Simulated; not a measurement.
# P8Na2Au2, a composed functional: a self-consistent calculation at fixed positions

Program: an electronic-structure code (development build), plane waves with its own PAW datasets. The cell is a known structure type with other elements put in, at an estimated volume, with no exact symmetry. It was generated, and needn't be a real material.

## Input

Lengths are in Å, energies in eV and positions fractional. Keys for the starting density, mixing and convergence are left out.

```yaml
crystal:
  lattice:
    - [0.21922517, 6.47188043, -0.12940424]
    - [6.1190668, 0.21922517, 0.04308827]
    - [3.12907612, 3.46589487, -5.75518752]
  atoms:
    - { symbol: P, position: [0.806442, 0.314663, 0.730181] }
    - { symbol: P, position: [0.314892, 0.464499, 0.727972] }
    - { symbol: P, position: [0.452713, 0.960721, 0.727099] }
    - { symbol: P, position: [0.946998, 0.819615, 0.72741] }
    - { symbol: P, position: [0.692702, 0.540877, 0.275374] }
    - { symbol: P, position: [0.187919, 0.692359, 0.254638] }
    - { symbol: P, position: [0.03757, 0.195721, 0.271138] }
    - { symbol: P, position: [0.545809, 0.037842, 0.270357] }
    - { symbol: Na, position: [0.249615, 0.261165, 0.497119] }
    - { symbol: Na, position: [0.7535, 0.762011, 0.503453] }
    - { symbol: Au, position: [0.49273, 0.989315, 0.01207] }
    - { symbol: Au, position: [0.996675, 0.499225, 0.005894] }
kpoints:
  mp_grid: { grid: [3, 4, 3], shift: [0.0, 0.5, 0.5] }
magnetization:
  spin_polarized: false
scf:
  occupations: { method: fermi_dirac }
  lower_state_search: "off"
hamiltonian:
  pseudopotentials: { kind: paw }
  xc:
    exchange: { pbe: { weight: 1.0, kappa: 1.2, mu: 0.1772 } }
    correlation: pbesol
total_charge: -2
basis:
  ecutwfc: 420
```

## Result

- Free energy: -35160.7798 eV per cell, -2930.0650 eV per atom (its zero depends on the PAW datasets)
- Energy extrapolated to zero smearing: -35160.6517 eV per cell
- Valence electrons: 98
- k-points at the start of the run: 18
- Spin: not polarised

Electrons near each atom are the smooth valence density's integral over a sphere (radii in Å: P 1.39, Na 1.40, Au 1.40). The spheres may overlap, only waves up to 11 Å⁻¹ are summed, and the values aren't ionic charges.

| Atom | Electrons |
|---|---|
| P 1 | 4.47 |
| P 2 | 4.66 |
| P 3 | 4.43 |
| P 4 | 4.44 |
| P 5 | 4.80 |
| P 6 | 4.72 |
| P 7 | 4.65 |
| P 8 | 4.52 |
| Na 9 | 8.76 |
| Na 10 | 8.83 |
| Au 11 | 18.58 |
| Au 12 | 18.82 |

Long-wave Fourier components of the smooth valence density, as its integral over the cell times exp(-iG·r), in electrons:

| h k l | d, Å | Re | Im |
|---|---|---|---|
| 1 0 1 | 5.723 | -0.35 | -0.61 |
| 0 0 1 | 5.708 | 12.7 | -1.85 |
| 1 0 0 | 5.521 | 0.13 | 0.01 |
| 0 1 0 | 5.422 | 0.04 | 1.09 |
| 0 1 1 | 5.349 | -0.36 | 0.76 |
| 1 1 1 | 4.601 | -19.7 | -1.15 |
| 1 -1 0 | 4.289 | -19.1 | 1.12 |
| 1 1 2 | 3.613 | -40.0 | 2.07 |
| 1 1 0 | 3.551 | -40.0 | -0.74 |
| 1 -1 1 | 3.495 | -39.9 | 1.14 |
| 1 -1 -1 | 3.366 | -39.3 | -2.63 |
| 1 0 2 | 3.340 | 0.25 | 0.42 |
| 0 1 -1 | 3.253 | 0.02 | 1.31 |
| 2 0 1 | 3.228 | 28.4 | -0.42 |

This state isn't known to be the ground state.
